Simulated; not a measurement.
# Cs2I2Ag2Cl2Pd, BLYP: a self-consistent calculation at fixed positions

Program: an electronic-structure code (development build), plane waves with its own PAW datasets. The cell is a crystal's, with a point defect. It was generated, and needn't be a real material.

## Input

Lengths are in Å, energies in eV and positions fractional. Keys for the starting density, mixing and convergence are left out.

```yaml
crystal:
  lattice:
    - [4.871918, -0.019784, 0.002755]
    - [2.468027, -7.789654, -0.137249]
    - [-0.004356, -0.135222, -7.803616]
  atoms:
    - { symbol: Cs, position: [0.442737, 0.179292, 0.261395] }
    - { symbol: Cs, position: [0.647645, 0.770733, 0.74204] }
    - { symbol: I, position: [0.285659, 0.400861, 0.776222] }
    - { symbol: I, position: [0.689149, 0.595342, 0.257885] }
    - { symbol: Ag, position: [0.910795, 0.214108, 0.768774] }
    - { symbol: Ag, position: [0.126351, 0.801714, 0.244941] }
    - { symbol: Cl, position: [0.983657, 0.019871, 0.509225] }
    - { symbol: Cl, position: [0.011598, 0.027439, 0.99455] }
    - { symbol: Pd, position: [0.715746, 0.405314, 0.539893] }
kpoints:
  mp_grid: { grid: [4, 3, 3], shift: [0.0, 0.0, 0.0] }
magnetization:
  spin_polarized: false
scf:
  occupations: { method: fermi_dirac, width: 0.0117 }
  lower_state_search: "off"
hamiltonian:
  pseudopotentials: { kind: paw }
  xc: blyp
basis:
  ecutwfc: 420
```

## Result

- Free energy: -50814.9190 eV per cell, -5646.1021 eV per atom (its zero depends on the PAW datasets)
- Energy extrapolated to zero smearing: -50814.9190 eV per cell
- Valence electrons: 122
- k-points at the start of the run: 19
- Spin: not polarised

Electrons near each atom are the smooth valence density's integral over a sphere (radii in Å: Cs 1.40, I 1.40, Ag 1.40, Cl 1.28, Pd 1.40). The spheres may overlap, only waves up to 11 Å⁻¹ are summed, and the values aren't ionic charges.

| Atom | Electrons |
|---|---|
| Cs 1 | 6.70 |
| Cs 2 | 6.69 |
| I 3 | 15.14 |
| I 4 | 15.14 |
| Ag 5 | 18.38 |
| Ag 6 | 17.94 |
| Cl 7 | 6.24 |
| Cl 8 | 6.35 |
| Pd 9 | 17.43 |

Long-wave Fourier components of the smooth valence density, as its integral over the cell times exp(-iG·r), in electrons:

| h k l | d, Å | Re | Im |
|---|---|---|---|
| 0 0 1 | 7.800 | -12.8 | 4.48 |
| 0 1 0 | 7.776 | -13.1 | -11.5 |
| 0 1 1 | 5.606 | 50.4 | -0.71 |
| 0 1 -1 | 5.413 | -26.9 | 11.0 |
| 1 1 0 | 4.660 | 30.0 | -15.6 |
| 1 0 0 | 4.638 | 15.5 | 13.6 |
| 1 1 1 | 4.017 | -7.08 | 6.85 |
| 1 0 -1 | 4.007 | 8.76 | -21.5 |
| 1 1 -1 | 3.984 | -10.0 | 12.4 |
| 1 0 1 | 3.966 | 1.15 | -10.9 |
| 0 0 2 | 3.900 | -40.1 | 0.96 |
| 0 2 0 | 3.888 | -9.59 | 10.4 |
| 1 2 0 | 3.565 | 7.09 | 3.80 |
| 0 1 2 | 3.536 | 10.5 | -6.46 |

This state isn't known to be the ground state.
